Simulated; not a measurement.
# Pb2Se2O6, PBE: a self-consistent calculation at fixed positions

Program: an electronic-structure code (development build), plane waves with its own PAW datasets. The cell matches entry 9009423 of the Crystallography Open Database, at 0.999 times its volume per atom.

## Input

Lengths are in Å, energies in eV and positions fractional. Keys for the starting density, mixing and convergence are left out.

```yaml
crystal:
  lattice:
    - [4.542324, 0.0, 0.0]
    - [0.0, 5.51203, 0.0]
    - [-1.888798, 0.0, 6.357334]
  atoms:
    - { symbol: Pb, position: [0.6386, 0.25, 0.3011] }
    - { symbol: Pb, position: [0.3614, 0.75, 0.6989] }
    - { symbol: Se, position: [0.0847, 0.75, 0.1634] }
    - { symbol: Se, position: [0.9153, 0.25, 0.8366] }
    - { symbol: O, position: [0.704, 0.75, 0.124] }
    - { symbol: O, position: [0.296, 0.25, 0.876] }
    - { symbol: O, position: [0.199, 0.512, 0.338] }
    - { symbol: O, position: [0.801, 0.012, 0.662] }
    - { symbol: O, position: [0.801, 0.488, 0.662] }
    - { symbol: O, position: [0.199, 0.988, 0.338] }
kpoints:
  mp_grid: { grid: [4, 3, 3], shift: [0.0, 0.0, 0.0] }
magnetization:
  spin_polarized: false
scf:
  occupations: { method: fermi_dirac }
  lower_state_search: "off"
hamiltonian:
  pseudopotentials: { kind: paw }
  xc: pbe
basis:
  ecutwfc: 420
```

## Result

- Free energy: -38150.9406 eV per cell, -3815.0941 eV per atom (its zero depends on the PAW datasets)
- Energy extrapolated to zero smearing: -38150.9406 eV per cell
- Valence electrons: 96
- k-points at the start of the run: 14
- Spin: not polarised

Electrons near each atom are the smooth valence density's integral over a sphere (radii in Å: Pb 1.40, Se 1.40, O 0.95). The spheres may overlap, only waves up to 11 Å⁻¹ are summed, and the values aren't ionic charges.

| Atom | Electrons |
|---|---|
| Pb 1 | 11.75 |
| Pb 2 | 11.75 |
| Se 3 | 16.76 |
| Se 4 | 16.76 |
| O 5 | 5.74 |
| O 6 | 5.74 |
| O 7 | 5.71 |
| O 8 | 5.71 |
| O 9 | 5.71 |
| O 10 | 5.71 |

Long-wave Fourier components of the smooth valence density, as its integral over the cell times exp(-iG·r), in electrons:

| h k l | d, Å | Re | Im |
|---|---|---|---|
| 0 0 1 | 6.357 | 3.53 | 0.00 |
| 1 0 0 | 4.354 | 12.8 | 0.00 |
| 1 0 -1 | 4.192 | 16.2 | 0.00 |
| 0 1 1 | 4.165 | 11.7 | 0.00 |
| 0 1 -1 | 4.165 | -11.7 | 0.00 |
| 1 1 0 | 3.417 | 16.6 | 0.00 |
| 1 -1 0 | 3.417 | -16.6 | 0.00 |
| 1 1 -1 | 3.337 | -30.2 | 0.00 |
| 1 -1 -1 | 3.337 | 30.2 | 0.00 |
| 1 0 1 | 3.193 | 1.22 | 0.00 |
| 0 0 2 | 3.179 | -30.9 | 0.00 |
| 1 0 -2 | 3.007 | -10.6 | 0.00 |
| 1 1 1 | 2.763 | 17.4 | 0.00 |
| 1 -1 1 | 2.763 | -17.4 | 0.00 |

This state isn't known to be the ground state.
